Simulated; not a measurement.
# Cl8Pa2, a composed functional: a self-consistent calculation at fixed positions

Program: an electronic-structure code (development build), plane waves with its own PAW datasets. The cell is a known structure type with other elements put in, then strained and with its atoms displaced. It was generated, and needn't be a real material.

## Input

Lengths are in Å, energies in eV and positions fractional. Keys for the starting density, mixing and convergence are left out.

```yaml
crystal:
  lattice:
    - [-4.247559, 4.243288, 3.890819]
    - [4.073634, -4.198289, 3.64804]
    - [4.33102, 4.281749, -3.840917]
  atoms:
    - { symbol: Cl, position: [0.346386, 0.814718, 0.543842] }
    - { symbol: Cl, position: [0.776375, 0.722458, 0.436014] }
    - { symbol: Cl, position: [0.790761, 0.835592, 0.98181] }
    - { symbol: Cl, position: [0.809381, 0.359755, 0.069004] }
    - { symbol: Cl, position: [0.641391, 0.19959, 0.456662] }
    - { symbol: Cl, position: [0.190404, 0.671364, 0.954805] }
    - { symbol: Cl, position: [0.27478, 0.199773, 0.077715] }
    - { symbol: Cl, position: [0.212498, 0.268098, 0.589774] }
    - { symbol: Pa, position: [0.096635, 0.850956, 0.245849] }
    - { symbol: Pa, position: [0.858396, 0.103766, 0.746799] }
kpoints:
  mp_grid: { grid: [3, 4, 3], shift: [0.0, 0.5, 0.0] }
magnetization:
  spin_polarized: false
scf:
  occupations: { method: fermi_dirac }
  lower_state_search: "off"
hamiltonian:
  pseudopotentials: { kind: paw }
  xc:
    exchange: { pbe: { weight: 1.0, kappa: 0.894, mu: 0.1882 } }
    correlation: { pbe: { weight: 1.0, beta: 0.0374 } }
basis:
  ecutwfc: 420
```

## Result

- Free energy: -35868.7148 eV per cell, -3586.8715 eV per atom (its zero depends on the PAW datasets)
- Energy extrapolated to zero smearing: -35868.4282 eV per cell
- Valence electrons: 82
- k-points at the start of the run: 18
- Spin: not polarised

Electrons near each atom are the smooth valence density's integral over a sphere (radii in Å: Cl 1.28, Pa 1.40). The spheres may overlap, only waves up to 11 Å⁻¹ are summed, and the values aren't ionic charges.

| Atom | Electrons |
|---|---|
| Cl 1 | 6.31 |
| Cl 2 | 6.26 |
| Cl 3 | 6.39 |
| Cl 4 | 6.28 |
| Cl 5 | 6.24 |
| Cl 6 | 6.27 |
| Cl 7 | 6.21 |
| Cl 8 | 6.21 |
| Pa 9 | 9.82 |
| Pa 10 | 9.63 |

Long-wave Fourier components of the smooth valence density, as its integral over the cell times exp(-iG·r), in electrons:

| h k l | d, Å | Re | Im |
|---|---|---|---|
| 0 0 1 | 6.043 | 0.33 | -2.12 |
| 1 -1 0 | 5.922 | -0.19 | -3.12 |
| 1 0 -1 | 5.740 | 13.7 | 0.66 |
| 1 0 0 | 5.680 | 13.6 | 1.46 |
| 0 1 -1 | 5.609 | -12.9 | -1.24 |
| 0 1 0 | 5.483 | 13.3 | 1.55 |
| 1 -1 1 | 4.262 | -18.4 | -1.39 |
| 1 -1 -1 | 4.198 | 19.3 | -0.72 |
| 1 1 -1 | 3.766 | 1.46 | 1.64 |
| 1 0 -2 | 3.441 | 0.54 | 1.13 |
| 0 1 -2 | 3.429 | 4.19 | 2.33 |
| 2 -1 0 | 3.415 | -0.53 | 0.45 |
| 2 -1 -1 | 3.411 | -1.97 | -0.19 |
| 1 0 1 | 3.402 | 4.70 | -0.89 |

This state isn't known to be the ground state.
